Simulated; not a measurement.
# CuCrS2, a composed functional: a self-consistent calculation at fixed positions

Program: an electronic-structure code (development build), plane waves with its own PAW datasets. The cell matches entry 9012113 of the Crystallography Open Database, at 0.987 times its volume per atom.

## Input

Lengths are in Å, energies in eV and positions fractional. Keys for the starting density, mixing and convergence are left out.

```yaml
crystal:
  lattice:
    - [3.465581, 0.0, 0.0]
    - [-1.732791, 3.001284, 0.0]
    - [0.0, -2.000852, 6.204368]
  atoms:
    - { symbol: Cu, position: [0.1481, 0.2962, 0.4443], spin: 1.0 }
    - { symbol: Cr, position: [0.0, 0.0, 0.0], spin: 3.0 }
    - { symbol: S, position: [0.2657, 0.5314, 0.7971], spin: 0.0 }
    - { symbol: S, position: [0.7425, 0.485, 0.2275], spin: 0.0 }
kpoints:
  mp_grid: { grid: [6, 6, 3], shift: [0, 0, 0] }
magnetization:
  spin_polarized: true
scf:
  occupations: { method: fermi_dirac }
hamiltonian:
  pseudopotentials: { kind: paw }
  xc:
    exchange: pbe
    correlation: pbe
    exx: { coeff: 0.437, omega: 0.162 }
basis:
  ecutwfc: 420
```

## Result

- Free energy: -11809.5821 eV per cell, -2952.3955 eV per atom (its zero depends on the PAW datasets)
- Energy extrapolated to zero smearing: -11809.5821 eV per cell
- Valence electrons: 45
- k-points at the start of the run: 34
- Spin: collinear
- Total spin moment of the cell: about 3.0 μB

Electrons near each atom are the smooth valence density's integral over a sphere (radii in Å: Cu 1.40, Cr 1.40, S 1.32). The spheres may overlap, only waves up to 11 Å⁻¹ are summed, and the values aren't ionic charges. The spin moments are the program's own, from other spheres that don't overlap.

| Atom | Electrons | Spin moment, μB |
|---|---|---|
| Cu 1 | 18.68 | 0.00 |
| Cr 2 | 13.36 | 2.87 |
| S 3 | 5.60 | -0.10 |
| S 4 | 5.60 | -0.06 |

Long-wave Fourier components of the smooth valence density, as its integral over the cell times exp(-iG·r), in electrons:

| h k l | d, Å | Re | Im |
|---|---|---|---|
| 0 0 1 | 6.204 | -2.03 | -6.20 |
| 0 0 2 | 3.102 | 15.9 | 10.4 |
| 1 0 0 | 2.963 | 17.6 | -11.7 |
| 0 1 -1 | 2.963 | 17.6 | 11.7 |
| 1 -1 0 | 2.963 | 17.6 | 11.7 |
| 0 1 0 | 2.856 | 0.09 | -13.5 |
| 1 0 -1 | 2.856 | 0.09 | 13.5 |
| 1 -1 1 | 2.856 | 0.09 | -13.5 |
| 1 0 1 | 2.522 | 0.41 | 7.02 |
| 1 -1 -1 | 2.522 | 0.41 | -7.02 |
| 0 1 -2 | 2.522 | 0.41 | -7.02 |
| 1 0 -2 | 2.337 | 5.82 | -13.0 |
| 0 1 1 | 2.337 | 5.82 | 13.0 |
| 1 -1 2 | 2.337 | 5.82 | 13.0 |

This state isn't known to be the ground state.
